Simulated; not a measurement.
# Ag4Y2, PBE: a self-consistent calculation at fixed positions

Program: an electronic-structure code (development build), plane waves with its own PAW datasets. The cell is a known structure type with other elements put in, then strained and with its atoms displaced. It was generated, and needn't be a real material.

## Input

Lengths are in Å, energies in eV and positions fractional. Keys for the starting density, mixing and convergence are left out.

```yaml
crystal:
  lattice:
    - [4.238658, -0.008441, 0.005628]
    - [2.134597, -7.59197, 0.014233]
    - [-0.005504, 0.006174, -4.141432]
  atoms:
    - { symbol: Ag, position: [0.460356, 0.134774, 0.736239] }
    - { symbol: Ag, position: [0.582088, 0.842742, 0.265548] }
    - { symbol: "Y", position: [0.081838, 0.791189, 0.764292] }
    - { symbol: "Y", position: [0.892566, 0.195375, 0.220826] }
    - { symbol: Ag, position: [0.756838, 0.498588, 0.738206] }
    - { symbol: Ag, position: [0.262988, 0.488744, 0.255607] }
kpoints:
  mp_grid: { grid: [5, 3, 4], shift: [0.0, 0.0, 0.0] }
magnetization:
  spin_polarized: false
scf:
  occupations: { method: fermi_dirac, width: 0.0167 }
  lower_state_search: "off"
hamiltonian:
  pseudopotentials: { kind: paw }
  xc: pbe
basis:
  ecutwfc: 420
```

## Result

- Free energy: -38060.3726 eV per cell, -6343.3954 eV per atom (its zero depends on the PAW datasets)
- Energy extrapolated to zero smearing: -38060.3703 eV per cell
- Valence electrons: 98
- k-points at the start of the run: 31
- Spin: not polarised

Electrons near each atom are the smooth valence density's integral over a sphere (radii in Å: Ag 1.40, Y 1.40). The spheres may overlap, only waves up to 11 Å⁻¹ are summed, and the values aren't ionic charges.

| Atom | Electrons |
|---|---|
| Ag 1 | 18.11 |
| Ag 2 | 18.10 |
| Y 3 | 8.84 |
| Y 4 | 8.83 |
| Ag 5 | 18.05 |
| Ag 6 | 18.05 |

Long-wave Fourier components of the smooth valence density, as the integral over the cell of the density times exp(-iG·r), in electrons:

| h k l | d, Å | Re | Im |
|---|---|---|---|
| 0 1 0 | 7.588 | -8.25 | 0.35 |
| 0 0 1 | 4.141 | -2.52 | 0.08 |
| 1 1 0 | 4.087 | -15.4 | 3.01 |
| 1 0 0 | 4.078 | -16.7 | 4.72 |
| 0 2 0 | 3.794 | 10.7 | 0.33 |
| 0 1 -1 | 3.640 | -9.22 | -1.85 |
| 0 1 1 | 3.631 | 10.2 | 0.38 |
| 1 2 0 | 3.255 | -6.09 | -0.67 |
| 1 -1 0 | 3.243 | -8.91 | 1.20 |
| 1 1 -1 | 2.914 | -2.91 | 0.75 |
| 1 0 -1 | 2.908 | 13.1 | -1.26 |
| 1 1 1 | 2.904 | 8.99 | -0.21 |
| 1 0 1 | 2.903 | -6.80 | 0.34 |
| 0 2 -1 | 2.802 | -20.6 | -3.29 |

This state isn't known to be the ground state.
